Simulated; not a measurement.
# Cs3CrF6, r2SCAN +U: a self-consistent calculation at fixed positions

Program: an electronic-structure code (development build), plane waves with its own PAW datasets. The cell is a known structure type with other elements put in, at an estimated volume. It was generated, and needn't be a real material.

## Input

Lengths are in Å, energies in eV and positions fractional. Keys for the starting density, mixing and convergence are left out.

```yaml
crystal:
  lattice:
    - [0.0, 4.624941, 4.624941]
    - [4.624941, 0.0, 4.624941]
    - [4.624941, 4.624941, 0.0]
  atoms:
    - { symbol: Cs, position: [0.75, 0.75, 0.75] }
    - { symbol: Cs, position: [0.25, 0.25, 0.25] }
    - { symbol: Cs, position: [0.0, 0.0, 0.0] }
    - { symbol: Cr, position: [0.5, 0.5, 0.5], spin: 3.0 }
    - { symbol: F, position: [0.3067, 0.6933, 0.6933] }
    - { symbol: F, position: [0.6933, 0.3067, 0.6933] }
    - { symbol: F, position: [0.6933, 0.3067, 0.3067] }
    - { symbol: F, position: [0.3067, 0.6933, 0.3067] }
    - { symbol: F, position: [0.6933, 0.6933, 0.3067] }
    - { symbol: F, position: [0.3067, 0.3067, 0.6933] }
kpoints:
  mp_grid: { grid: [4, 4, 4], shift: [0.0, 0.0, 0.0] }
magnetization:
  spin_polarized: true
scf:
  occupations: { method: tetrahedron }
hamiltonian:
  pseudopotentials: { kind: paw }
  xc: r2scan
  hubbard:
    projectors: all-electron-ortho-atomic
    sites:
      - { species: Cr, l: d, u_eff: 6.97 }
      - { species: F, l: p, u_eff: 0.0 }
    v: [{ species: [Cr, F], l: [d, p], v: 1.14, r_cut: 2.146 }]
basis:
  ecutwfc: 500
```

## Result

- Free energy: -25308.8936 eV per cell, -2530.8894 eV per atom (its zero depends on the PAW datasets)
- Valence electrons: 83
- k-points at the start of the run: 8
- Spin: collinear
- Total spin moment of the cell: about 3.0 μB

Electrons near each atom are the smooth valence density's integral over a sphere (radii in Å: Cs 1.40, Cr 1.40, F 0.96). The spheres may overlap, only waves up to 11 Å⁻¹ are summed, and the values aren't ionic charges. The spin moments are the program's own, from other spheres that don't overlap.

| Atom | Electrons | Spin moment, μB |
|---|---|---|
| Cs 1 | 6.67 | 0.00 |
| Cs 2 | 6.67 | 0.00 |
| Cs 3 | 6.73 | 0.00 |
| Cr 4 | 15.99 | 2.28 |
| F 5 | 6.81 | 0.01 |
| F 6 | 6.81 | 0.01 |
| F 7 | 6.81 | 0.01 |
| F 8 | 6.81 | 0.01 |
| F 9 | 6.81 | 0.01 |
| F 10 | 6.81 | 0.01 |

Long-wave Fourier components of the smooth valence density, as the integral over the cell of the density times exp(-iG·r), in electrons:

| h k l | d, Å | Re | Im |
|---|---|---|---|
| 0 0 1 | 5.340 | -19.6 | 0.00 |
| 0 1 0 | 5.340 | -19.6 | 0.00 |
| 1 0 0 | 5.340 | -19.6 | 0.00 |
| 1 1 1 | 5.340 | -19.6 | 0.00 |
| 0 1 1 | 4.625 | 22.0 | 0.00 |
| 1 0 1 | 4.625 | 22.0 | 0.00 |
| 1 1 0 | 4.625 | 22.0 | 0.00 |
| 0 1 -1 | 3.270 | 14.2 | 0.00 |
| 1 0 -1 | 3.270 | 14.2 | 0.00 |
| 1 1 2 | 3.270 | 14.2 | 0.00 |
| 1 -1 0 | 3.270 | 14.2 | 0.00 |
| 1 2 1 | 3.270 | 14.2 | 0.00 |
| 2 1 1 | 3.270 | 14.2 | 0.00 |
| 0 1 2 | 2.789 | -4.28 | 0.00 |

This state isn't known to be the ground state.
